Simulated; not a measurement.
# Ni4S4C2, revPBE +U: a self-consistent calculation at fixed positions

Program: an electronic-structure code (development build), plane waves with its own PAW datasets. The cell is a known structure type with other elements put in, at an estimated volume. It was generated, and needn't be a real material.

## Input

Lengths are in Å, energies in eV and positions fractional. Keys for the starting density, mixing and convergence are left out.

```yaml
crystal:
  lattice:
    - [6.180128, 0.0, 0.0]
    - [-1.545032, 2.676077, 0.0]
    - [0.0, 0.0, 8.079161]
  atoms:
    - { symbol: Ni, position: [0.16665, 0.6667, 0.141], spin: 2.0 }
    - { symbol: Ni, position: [0.66665, 0.6667, 0.141], spin: 2.0 }
    - { symbol: Ni, position: [0.33335, 0.3333, 0.859], spin: -2.0 }
    - { symbol: Ni, position: [0.83335, 0.3333, 0.859], spin: -2.0 }
    - { symbol: S, position: [0.16665, 0.6667, 0.667] }
    - { symbol: S, position: [0.66665, 0.6667, 0.667] }
    - { symbol: S, position: [0.33335, 0.3333, 0.333] }
    - { symbol: S, position: [0.83335, 0.3333, 0.333] }
    - { symbol: C, position: [0.0, 0.0, 0.0] }
    - { symbol: C, position: [0.5, 0.0, 0.0] }
kpoints:
  mp_grid: { grid: [4, 7, 3], shift: [0.0, 0.5, 0.5] }
magnetization:
  spin_polarized: true
scf:
  occupations: { method: fermi_dirac }
  lower_state_search: "off"
hamiltonian:
  pseudopotentials: { kind: paw }
  xc: revpbe
  hubbard:
    projectors: all-electron-ortho-atomic
    sites:
      - { l: d, u_eff: 4.52, site: 0 }
      - { l: d, u_eff: 4.52, site: 1 }
      - { l: d, u_eff: 4.52, site: 2 }
      - { l: d, u_eff: 4.52, site: 3 }
    double_counting: amf
basis:
  ecutwfc: 420
```

## Result

- Free energy: -27492.1402 eV per cell, -2749.2140 eV per atom (its zero depends on the PAW datasets)
- Energy extrapolated to zero smearing: -27492.0559 eV per cell
- Valence electrons: 104
- k-points at the start of the run: 43 (the crystal's symmetry wasn't imposed)
- Spin: collinear
- Total spin moment of the cell: about 0.0 μB

Electrons near each atom are the smooth valence density's integral over a sphere (radii in Å: Ni 1.38, S 1.32, C 1.06). The spheres may overlap, only waves up to 11 Å⁻¹ are summed, and the values aren't ionic charges. The spin moments are the program's own, from other spheres that don't overlap.

| Atom | Electrons | Spin moment, μB |
|---|---|---|
| Ni 1 | 17.85 | 0.68 |
| Ni 2 | 17.85 | -0.68 |
| Ni 3 | 17.85 | -0.68 |
| Ni 4 | 17.85 | 0.68 |
| S 5 | 5.19 | 0.03 |
| S 6 | 5.19 | -0.03 |
| S 7 | 5.19 | -0.03 |
| S 8 | 5.19 | 0.03 |
| C 9 | 3.59 | -0.09 |
| C 10 | 3.59 | 0.09 |

Long-wave Fourier components of the smooth valence density, as its integral over the cell times exp(-iG·r), in electrons:

| h k l | d, Å | Re | Im |
|---|---|---|---|
| 0 0 1 | 8.079 | 40.2 | 0.00 |
| 0 0 2 | 4.040 | -13.8 | 0.00 |
| 0 0 3 | 2.693 | -32.9 | 0.00 |
| 0 1 0 | 2.676 | -25.6 | 0.00 |
| 2 0 0 | 2.676 | -25.6 | 0.00 |
| 2 -1 0 | 2.676 | -25.6 | 0.00 |
| 0 1 1 | 2.540 | 17.5 | 0.00 |
| 0 1 -1 | 2.540 | -37.7 | 0.00 |
| 2 0 1 | 2.540 | -37.7 | 0.00 |
| 2 0 -1 | 2.540 | 17.5 | 0.00 |
| 2 -1 1 | 2.540 | 17.5 | 0.00 |
| 2 -1 -1 | 2.540 | -37.7 | 0.00 |
| 0 1 2 | 2.231 | 50.8 | 0.00 |
| 0 1 -2 | 2.231 | -33.4 | 0.00 |

This state isn't known to be the ground state.
